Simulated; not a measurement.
# Cu2Yb2Si2, r2SCAN with spin-orbit coupling: a self-consistent calculation at fixed positions

Program: an electronic-structure code (development build), plane waves with its own PAW datasets. The cell is a known structure type with other elements put in, at an estimated volume. It was generated, and needn't be a real material.

## Input

Lengths are in Å, energies in eV and positions fractional. Keys for the starting density, mixing and convergence are left out.

```yaml
crystal:
  lattice:
    - [4.040668, 0.0, 0.0]
    - [-2.020334, 3.499324, 0.0]
    - [0.0, 0.0, 7.257029]
  atoms:
    - { symbol: Cu, position: [0.3333, 0.6667, 0.25] }
    - { symbol: Cu, position: [0.6666, 0.3333, 0.75] }
    - { symbol: Yb, position: [0.0, 0.0, 0.0] }
    - { symbol: Yb, position: [0.0, 0.0, 0.5] }
    - { symbol: Si, position: [0.3333, 0.6667, 0.75] }
    - { symbol: Si, position: [0.6666, 0.3333, 0.25] }
kpoints:
  mp_grid: { grid: [5, 5, 3], shift: [0.0, 0.0, 0.0] }
magnetization:
  noncollinear: true
  spin_orbit: true
scf:
  occupations: { method: fermi_dirac }
hamiltonian:
  pseudopotentials: { kind: paw_fr }
  xc: r2scan
basis:
  ecutwfc: 500
```

## Result

- Free energy: -42104.2623 eV per cell, -7017.3771 eV per atom (its zero depends on the PAW datasets)
- Energy extrapolated to zero smearing: -42104.0795 eV per cell
- Valence electrons: 94
- k-points at the start of the run: 18
- Spin: spinor wavefunctions, with every site's spin moment under 0.01 μB

Electrons near each atom are the smooth valence density's integral over a sphere (radii in Å: Cu 1.40, Yb 1.40, Si 1.40). The spheres may overlap, only waves up to 11 Å⁻¹ are summed, and the values aren't ionic charges.

| Atom | Electrons |
|---|---|
| Cu 1 | 18.98 |
| Cu 2 | 18.98 |
| Yb 3 | 22.06 |
| Yb 4 | 22.06 |
| Si 5 | 3.65 |
| Si 6 | 3.65 |

Long-wave Fourier components of the smooth valence density, as its integral over the cell times exp(-iG·r), in electrons:

| h k l | d, Å | Re | Im |
|---|---|---|---|
| 0 0 2 | 3.628 | 1.33 | 0.00 |
| 0 1 0 | 3.499 | 18.5 | 0.00 |
| 1 0 0 | 3.499 | 18.5 | -0.01 |
| 1 -1 0 | 3.499 | 18.5 | -0.01 |
| 0 1 1 | 3.152 | 23.6 | 0.00 |
| 0 1 -1 | 3.152 | -23.6 | 0.00 |
| 1 0 1 | 3.152 | -23.6 | -0.01 |
| 1 0 -1 | 3.152 | 23.6 | 0.01 |
| 1 -1 1 | 3.152 | 23.6 | 0.01 |
| 1 -1 -1 | 3.152 | -23.6 | -0.01 |
| 0 1 2 | 2.519 | 43.0 | 0.00 |
| 0 1 -2 | 2.519 | 43.0 | 0.00 |
| 1 0 2 | 2.519 | 43.0 | 0.00 |
| 1 0 -2 | 2.519 | 43.0 | 0.00 |

This state isn't known to be the ground state.
